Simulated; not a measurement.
# Cl6Pt2, r2SCAN: a self-consistent calculation at fixed positions

Program: an electronic-structure code (development build), plane waves with its own PAW datasets. The cell is a known structure type with other elements put in, then strained and with its atoms displaced. It was generated, and needn't be a real material.

## Input

Lengths are in Å, energies in eV and positions fractional. Keys for the starting density, mixing and convergence are left out.

```yaml
crystal:
  lattice:
    - [5.172303, -0.028038, 0.054702]
    - [-2.610433, 4.467263, -0.084064]
    - [0.099461, -0.119069, 9.551864]
  atoms:
    - { symbol: Cl, position: [0.004362, 0.02081, 0.266567] }
    - { symbol: Cl, position: [0.982102, 0.018204, 0.751681] }
    - { symbol: Pt, position: [0.32343, 0.665839, 0.253027] }
    - { symbol: Pt, position: [0.675853, 0.32657, 0.762017] }
    - { symbol: Cl, position: [0.334974, 0.669545, 0.582318] }
    - { symbol: Cl, position: [0.687877, 0.326285, 0.101468] }
    - { symbol: Cl, position: [0.359386, 0.680824, 0.906415] }
    - { symbol: Cl, position: [0.672462, 0.344647, 0.421989] }
kpoints:
  mp_grid: { grid: [4, 4, 2], shift: [0.5, 0.5, 0.0] }
magnetization:
  spin_polarized: false
scf:
  occupations: { method: fermi_dirac }
  lower_state_search: "off"
hamiltonian:
  pseudopotentials: { kind: paw }
  xc: r2scan
basis:
  ecutwfc: 500
```

## Result

- Free energy: -31567.7949 eV per cell, -3945.9744 eV per atom (its zero depends on the PAW datasets)
- Energy extrapolated to zero smearing: -31567.5078 eV per cell
- Valence electrons: 78
- k-points at the start of the run: 16
- Spin: not polarised

Electrons near each atom are the smooth valence density's integral over a sphere (radii in Å: Cl 1.28, Pt 1.40). The spheres may overlap, only waves up to 11 Å⁻¹ are summed, and the values aren't ionic charges.

| Atom | Electrons |
|---|---|
| Cl 1 | 5.96 |
| Cl 2 | 5.97 |
| Pt 3 | 16.21 |
| Pt 4 | 16.22 |
| Cl 5 | 5.94 |
| Cl 6 | 5.95 |
| Cl 7 | 5.95 |
| Cl 8 | 5.94 |

Long-wave Fourier components of the smooth valence density, as the integral over the cell of the density times exp(-iG·r), in electrons:

| h k l | d, Å | Re | Im |
|---|---|---|---|
| 0 0 1 | 9.548 | -0.42 | -0.12 |
| 0 0 2 | 4.774 | -29.5 | 3.55 |
| 1 -1 0 | 4.492 | -16.2 | 2.62 |
| 0 1 0 | 4.452 | -13.1 | -1.24 |
| 1 0 0 | 4.452 | -12.4 | 1.29 |
| 1 -1 1 | 4.114 | 11.8 | -0.29 |
| 0 1 -1 | 4.074 | -14.2 | -1.93 |
| 1 0 1 | 4.043 | -16.4 | 0.71 |
| 1 0 -1 | 4.026 | 15.0 | 2.24 |
| 1 -1 -1 | 4.018 | -13.7 | -0.27 |
| 0 1 1 | 3.997 | 14.4 | -0.07 |
| 1 -1 2 | 3.323 | 2.81 | -0.76 |
| 0 1 -2 | 3.297 | 0.01 | 1.56 |
| 1 0 2 | 3.264 | -1.24 | -0.85 |

This state isn't known to be the ground state.
